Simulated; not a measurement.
# Sr2Se2Y3P3, r2SCAN: a self-consistent calculation at fixed positions

Program: an electronic-structure code (development build), plane waves with its own PAW datasets. The cell is a stack of two films. It was generated, and needn't be a real material.

## Input

Lengths are in Å, energies in eV and positions fractional. Keys for the starting density, mixing and convergence are left out.

```yaml
crystal:
  lattice:
    - [4.240104, 0.013112, 0.044188]
    - [2.131407, 3.811412, -0.017387]
    - [0.182155, -0.187926, 17.697853]
  atoms:
    - { symbol: Sr, position: [0.081703, 0.648763, 0.055419] }
    - { symbol: Sr, position: [0.423362, 0.974138, 0.285462] }
    - { symbol: Se, position: [0.744385, 0.304493, 0.171365] }
    - { symbol: Se, position: [0.079405, 0.646202, 0.399809] }
    - { symbol: "Y", position: [0.837229, 0.042719, 0.510957] }
    - { symbol: "Y", position: [0.183286, 0.351848, 0.68633] }
    - { symbol: "Y", position: [0.505382, 0.689485, 0.854221] }
    - { symbol: P, position: [0.511211, 0.683202, 0.599591] }
    - { symbol: P, position: [0.847879, 0.025664, 0.765413] }
    - { symbol: P, position: [0.167892, 0.342961, 0.937838] }
kpoints:
  mp_grid: { grid: [5, 5, 1], shift: [0.5, 0.5, 0.0] }
magnetization:
  spin_polarized: false
scf:
  occupations: { method: fermi_dirac }
  lower_state_search: "off"
hamiltonian:
  pseudopotentials: { kind: paw }
  xc: r2scan
basis:
  ecutwfc: 500
```

## Result

- Free energy: -31939.3676 eV per cell, -3193.9368 eV per atom (its zero depends on the PAW datasets)
- Energy extrapolated to zero smearing: -31939.3514 eV per cell
- Valence electrons: 100
- k-points at the start of the run: 13
- Spin: not polarised

Electrons near each atom are the smooth valence density's integral over a sphere (radii in Å: Sr 1.40, Se 1.40, Y 1.40, P 1.39). The spheres may overlap, only waves up to 11 Å⁻¹ are summed, and the values aren't ionic charges.

| Atom | Electrons |
|---|---|
| Sr 1 | 8.18 |
| Sr 2 | 7.98 |
| Se 3 | 15.08 |
| Se 4 | 15.22 |
| Y 5 | 8.83 |
| Y 6 | 8.78 |
| Y 7 | 8.74 |
| P 8 | 4.54 |
| P 9 | 4.59 |
| P 10 | 4.65 |

Long-wave Fourier components of the smooth valence density, as its integral over the cell times exp(-iG·r), in electrons:

| h k l | d, Å | Re | Im |
|---|---|---|---|
| 0 0 1 | 17.692 | -5.52 | -7.33 |
| 0 0 2 | 8.846 | -4.38 | 0.74 |
| 0 0 3 | 5.897 | -7.99 | -7.28 |
| 0 0 4 | 4.423 | -9.92 | 10.5 |
| 0 1 0 | 3.804 | -9.56 | 2.73 |
| 0 1 -1 | 3.735 | -4.83 | -6.61 |
| 1 1 0 | 3.713 | 5.36 | 10.2 |
| 0 1 1 | 3.703 | -8.69 | -6.12 |
| 1 0 0 | 3.693 | 10.2 | 0.84 |
| 1 1 1 | 3.640 | 8.62 | -18.5 |
| 1 0 1 | 3.636 | -0.49 | -1.31 |
| 1 1 -1 | 3.628 | -1.65 | -4.69 |
| 1 0 -1 | 3.595 | -14.9 | 8.13 |
| 0 0 5 | 3.538 | 4.45 | 0.03 |

This state isn't known to be the ground state.
